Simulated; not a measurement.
# Li4Nb4O8, a composed functional: a self-consistent calculation at fixed positions

Program: an electronic-structure code (development build), plane waves with its own PAW datasets. The cell is a slab in vacuum. It was generated, and needn't be a real material.

## Input

Lengths are in Å, energies in eV and positions fractional. Keys for the starting density, mixing and convergence are left out.

```yaml
crystal:
  lattice:
    - [2.967681, 0.0, 0.0]
    - [1.067783, -11.009218, 0.0]
    - [0.0, 0.0, 21.29015937]
  atoms:
    - { symbol: Li, position: [0.152368, 0.01513, 0.42266345] }
    - { symbol: Li, position: [0.614285, 0.074654, 0.53547569] }
    - { symbol: Li, position: [0.388058, 0.540191, 0.47262869] }
    - { symbol: Li, position: [0.868925, 0.596169, 0.59281696] }
    - { symbol: Nb, position: [0.743561, 0.793761, 0.48823751] }
    - { symbol: Nb, position: [0.224441, 0.86042, 0.60075452] }
    - { symbol: Nb, position: [0.996105, 0.287641, 0.46845374] }
    - { symbol: Nb, position: [0.487866, 0.341077, 0.58412525] }
    - { symbol: O, position: [0.574744, 0.155707, 0.44106732] }
    - { symbol: O, position: [0.031919, 0.206925, 0.55444739] }
    - { symbol: O, position: [0.826974, 0.646232, 0.42250796] }
    - { symbol: O, position: [0.294744, 0.704907, 0.53927796] }
    - { symbol: O, position: [0.465482, 0.390104, 0.41131455] }
    - { symbol: O, position: [0.959989, 0.441875, 0.53144176] }
    - { symbol: O, position: [0.681905, 0.875049, 0.39924549] }
    - { symbol: O, position: [0.189299, 0.932746, 0.51140996] }
kpoints:
  mp_grid: { grid: [6, 2, 1], shift: [0.5, 0.0, 0.0] }
magnetization:
  spin_polarized: false
scf:
  occupations: { method: fermi_dirac, width: 0.0117 }
  lower_state_search: "off"
hamiltonian:
  pseudopotentials: { kind: paw }
  xc: { exchange: { rpw86: 0.42, b88: 0.58 }, correlation: lyp }
efield:
  axis: 3
  dipole_correction: true
  amplitude: -0.206
basis:
  ecutwfc: 420
```

## Result

- Free energy: -23700.8404 eV per cell, -1481.3025 eV per atom (its zero depends on the PAW datasets)
- Energy extrapolated to zero smearing: -23700.8351 eV per cell
- Valence electrons: 112
- k-points at the start of the run: 6
- Spin: not polarised

Electrons near each atom are the smooth valence density's integral over a sphere (radii in Å: Li 1.40, Nb 1.40, O 0.95). The spheres may overlap, only waves up to 11 Å⁻¹ are summed, and the values aren't ionic charges.

| Atom | Electrons |
|---|---|
| Li 1 | 2.94 |
| Li 2 | 3.05 |
| Li 3 | 3.05 |
| Li 4 | 2.72 |
| Nb 5 | 11.60 |
| Nb 6 | 11.37 |
| Nb 7 | 11.45 |
| Nb 8 | 11.42 |
| O 9 | 5.65 |
| O 10 | 5.75 |
| O 11 | 5.41 |
| O 12 | 5.77 |
| O 13 | 5.49 |
| O 14 | 5.71 |
| O 15 | 5.43 |
| O 16 | 5.74 |

Long-wave Fourier components of the smooth valence density, as its integral over the cell times exp(-iG·r), in electrons:

| h k l | d, Å | Re | Im |
|---|---|---|---|
| 0 0 1 | 21.290 | -101 | 4.23 |
| 0 1 0 | 11.009 | 0.94 | 0.36 |
| 0 0 2 | 10.645 | 73.5 | -5.97 |
| 0 1 1 | 9.779 | -1.28 | 0.32 |
| 0 1 -1 | 9.779 | 0.08 | 0.41 |
| 0 1 2 | 7.653 | 0.85 | -1.57 |
| 0 1 -2 | 7.653 | -1.10 | -2.16 |
| 0 0 3 | 7.097 | -38.7 | 4.68 |
| 0 1 3 | 5.965 | -0.37 | 1.84 |
| 0 1 -3 | 5.965 | 1.40 | 3.41 |
| 0 2 0 | 5.505 | -21.4 | 26.4 |
| 0 2 1 | 5.329 | 14.3 | -24.7 |
| 0 2 -1 | 5.329 | 25.6 | -20.1 |
| 0 0 4 | 5.322 | 7.74 | -1.74 |

This state isn't known to be the ground state.
